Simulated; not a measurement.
# Sb2Co2Ta2, HSE06: a self-consistent calculation at fixed positions

Program: an electronic-structure code (development build), plane waves with its own PAW datasets. The cell is a known structure type with other elements put in, at an estimated volume. It was generated, and needn't be a real material.

## Input

Lengths are in Å, energies in eV and positions fractional. Keys for the starting density, mixing and convergence are left out.

```yaml
crystal:
  lattice:
    - [4.627259, 0.0, 0.0]
    - [-2.31363, 4.007328, 0.0]
    - [0.0, 0.0, 5.817998]
  atoms:
    - { symbol: Sb, position: [0.3333, 0.6667, 0.75] }
    - { symbol: Sb, position: [0.6666, 0.3333, 0.25] }
    - { symbol: Co, position: [0.3333, 0.6667, 0.25] }
    - { symbol: Co, position: [0.6666, 0.3333, 0.75] }
    - { symbol: Ta, position: [0.0, 0.0, 0.0] }
    - { symbol: Ta, position: [0.0, 0.0, 0.5] }
kpoints:
  mp_grid: { grid: [3, 3, 2], shift: [0, 0, 0] }
magnetization:
  spin_polarized: false
scf:
  occupations: { method: fermi_dirac }
hamiltonian:
  pseudopotentials: { kind: paw }
  xc: hse06
basis:
  ecutwfc: 420
```

## Result

The hybrid ran on the mesh above. Its free energy and density were then corrected to a 5×5×3 mesh, by adding the change that a PBE run showed between the two meshes.

- Free energy: -43088.9471 eV per cell, -7181.4912 eV per atom (its zero depends on the PAW datasets)
- Valence electrons: 90
- k-points at the start of the run: 8
- Spin: not polarised

Electrons near each atom are the smooth valence density's integral over a sphere (radii in Å: Sb 1.40, Co 1.39, Ta 1.40). The spheres may overlap, only waves up to 11 Å⁻¹ are summed, and the values aren't ionic charges.

| Atom | Electrons |
|---|---|
| Sb 1 | 13.22 |
| Sb 2 | 13.22 |
| Co 3 | 16.66 |
| Co 4 | 16.66 |
| Ta 5 | 11.00 |
| Ta 6 | 11.00 |

Long-wave Fourier components of the smooth valence density, as the integral over the cell of the density times exp(-iG·r), in electrons:

| h k l | d, Å | Re | Im |
|---|---|---|---|
| 0 1 0 | 4.007 | -7.91 | 0.00 |
| 1 0 0 | 4.007 | -7.93 | -0.01 |
| 1 -1 0 | 4.007 | -7.93 | -0.01 |
| 0 1 1 | 3.300 | 6.51 | 0.00 |
| 0 1 -1 | 3.300 | -6.51 | 0.00 |
| 1 0 1 | 3.300 | -6.52 | 0.00 |
| 1 0 -1 | 3.300 | 6.52 | 0.00 |
| 1 -1 1 | 3.300 | 6.52 | 0.00 |
| 1 -1 -1 | 3.300 | -6.52 | 0.00 |
| 0 0 2 | 2.909 | -30.0 | 0.00 |
| 0 1 2 | 2.354 | 26.8 | 0.00 |
| 0 1 -2 | 2.354 | 26.8 | 0.00 |
| 1 0 2 | 2.354 | 26.9 | 0.01 |
| 1 0 -2 | 2.354 | 26.9 | 0.01 |

This state isn't known to be the ground state. Spin polarisation was switched off, and a magnetic state may lie much lower.
